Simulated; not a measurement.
# Sb4Bi2Ba4, a composed functional: a self-consistent calculation at fixed positions

Program: an electronic-structure code (development build), plane waves with its own PAW datasets. The cell is a crystal's, with a point defect. It was generated, and needn't be a real material.

## Input

Lengths are in Å, energies in eV and positions fractional. Keys for the starting density, mixing and convergence are left out.

```yaml
crystal:
  lattice:
    - [2.461289, 4.003416, 5.061244]
    - [4.891825, -7.937122, -0.039214]
    - [2.441759, 3.940717, -5.003082]
  atoms:
    - { symbol: Sb, position: [0.016945, 0.980462, 0.014582] }
    - { symbol: Bi, position: [0.50184, 0.515087, 0.487323] }
    - { symbol: Ba, position: [0.940282, 0.247301, 0.52983] }
    - { symbol: Ba, position: [0.471932, 0.742011, 0.052928] }
    - { symbol: Ba, position: [0.560957, 0.226447, 0.997399] }
    - { symbol: Ba, position: [0.004761, 0.745243, 0.47414] }
    - { symbol: Sb, position: [0.072633, 0.396393, 0.139564] }
    - { symbol: Sb, position: [0.589647, 0.873164, 0.62653] }
    - { symbol: Bi, position: [0.410246, 0.108267, 0.39771] }
    - { symbol: Sb, position: [0.874971, 0.598193, 0.940623] }
kpoints:
  mp_grid: { grid: [3, 2, 3], shift: [0.5, 0.0, 0.0] }
magnetization:
  spin_polarized: false
scf:
  occupations: { method: fermi_dirac }
  lower_state_search: "off"
hamiltonian:
  pseudopotentials: { kind: paw }
  xc: { exchange: r2scan, correlation: pbesol }
basis:
  ecutwfc: 500
```

## Result

- Free energy: -74792.9113 eV per cell, -7479.2911 eV per atom (its zero depends on the PAW datasets)
- Energy extrapolated to zero smearing: -74792.8324 eV per cell
- Valence electrons: 130
- k-points at the start of the run: 10
- Spin: not polarised

Electrons near each atom are the smooth valence density's integral over a sphere (radii in Å: Sb 1.40, Bi 1.40, Ba 1.40). The spheres may overlap, only waves up to 11 Å⁻¹ are summed, and the values aren't ionic charges.

| Atom | Electrons |
|---|---|
| Sb 1 | 12.95 |
| Bi 2 | 12.80 |
| Ba 3 | 7.34 |
| Ba 4 | 7.34 |
| Ba 5 | 7.37 |
| Ba 6 | 7.36 |
| Sb 7 | 13.10 |
| Sb 8 | 13.12 |
| Bi 9 | 12.92 |
| Sb 10 | 13.09 |

Long-wave Fourier components of the smooth valence density, as its integral over the cell times exp(-iG·r), in electrons:

| h k l | d, Å | Re | Im |
|---|---|---|---|
| 0 1 0 | 8.331 | -1.13 | 4.03 |
| 1 0 0 | 6.453 | -0.50 | 6.48 |
| 0 0 1 | 6.392 | 1.31 | -8.03 |
| 1 -1 0 | 6.271 | 2.74 | -1.93 |
| 0 1 -1 | 6.196 | 10.4 | -2.88 |
| 1 0 -1 | 5.032 | 46.3 | 7.71 |
| 1 -1 1 | 4.660 | -4.10 | -4.62 |
| 1 1 0 | 4.410 | -17.7 | -6.13 |
| 0 1 1 | 4.397 | -17.9 | 5.82 |
| 1 -1 -1 | 4.313 | 0.81 | -7.80 |
| 1 1 -1 | 4.301 | -1.73 | -2.36 |
| 1 -2 0 | 4.239 | 2.13 | -11.6 |
| 0 2 -1 | 4.210 | 6.84 | 3.22 |
| 1 0 1 | 4.171 | 14.0 | -2.13 |

This state isn't known to be the ground state.
